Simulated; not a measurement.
# S4Al2Cu2, PBE: a self-consistent calculation at fixed positions

Program: an electronic-structure code (development build), plane waves with its own PAW datasets. The cell is strained, with displaced atoms. It was generated, and needn't be a real material.

## Input

Lengths are in Å, energies in eV and positions fractional. Keys for the starting density, mixing and convergence are left out.

```yaml
crystal:
  lattice:
    - [-0.01336, 5.334866, -0.040227]
    - [5.248601, -0.01336, -0.033957]
    - [2.650926, 2.700208, -5.235033]
  atoms:
    - { symbol: S, position: [0.380323, 0.38364, 0.757502] }
    - { symbol: S, position: [0.618981, 0.135276, 0.257051] }
    - { symbol: S, position: [0.831451, 0.849556, 0.759072] }
    - { symbol: S, position: [0.119708, 0.580434, 0.288978] }
    - { symbol: Al, position: [0.492665, 0.487193, 0.024558] }
    - { symbol: Al, position: [0.276091, 0.751352, 0.510894] }
    - { symbol: Cu, position: [0.986534, 0.990508, 0.000219], spin: 1, spin_axis: [-0.1073, 0.40222, -0.90923] }
    - { symbol: Cu, position: [0.771789, 0.240985, 0.498251], spin: 1, spin_axis: [0.65125, 0.2088, -0.72957] }
kpoints:
  mp_grid: { grid: [4, 4, 4], shift: [0.5, 0.0, 0.5] }
magnetization:
  noncollinear: true
  spin_orbit: false
scf:
  occupations: { method: fermi_dirac, width: 0.0216 }
hamiltonian:
  pseudopotentials: { kind: paw }
  xc: pbe
basis:
  ecutwfc: 420
```

## Result

- Free energy: -17939.2579 eV per cell, -2242.4072 eV per atom (its zero depends on the PAW datasets)
- Energy extrapolated to zero smearing: -17939.2579 eV per cell
- Valence electrons: 68
- k-points at the start of the run: 32
- Spin: spinor wavefunctions, with every site's spin moment under 0.01 μB

Electrons near each atom are the smooth valence density's integral over a sphere (radii in Å: S 1.32, Al 1.40, Cu 1.40). The spheres may overlap, only waves up to 11 Å⁻¹ are summed, and the values aren't ionic charges.

| Atom | Electrons |
|---|---|
| S 1 | 5.55 |
| S 2 | 5.64 |
| S 3 | 5.63 |
| S 4 | 5.65 |
| Al 5 | 2.81 |
| Al 6 | 2.43 |
| Cu 7 | 18.52 |
| Cu 8 | 19.08 |

Long-wave Fourier components of the smooth valence density, as the integral over the cell of the density times exp(-iG·r), in electrons:

| h k l | d, Å | Re | Im |
|---|---|---|---|
| 0 0 1 | 5.197 | -0.81 | -0.20 |
| 1 0 1 | 4.775 | 12.2 | -14.1 |
| 1 0 0 | 4.717 | 16.4 | 17.4 |
| 0 1 1 | 4.710 | 13.1 | 16.3 |
| 0 1 0 | 4.661 | 14.7 | -15.0 |
| 1 -1 0 | 3.751 | 0.47 | 4.59 |
| 1 1 1 | 3.732 | 0.25 | 2.69 |
| 1 1 2 | 3.060 | 29.8 | -9.80 |
| 1 -1 1 | 3.044 | 31.0 | 8.08 |
| 1 -1 -1 | 3.039 | 31.0 | -13.4 |
| 1 1 0 | 3.003 | 28.2 | 11.2 |
| 1 0 2 | 2.926 | 16.9 | 15.3 |
| 0 1 2 | 2.909 | 15.4 | -13.5 |
| 1 0 -1 | 2.886 | 11.9 | -11.7 |

This state isn't known to be the ground state.
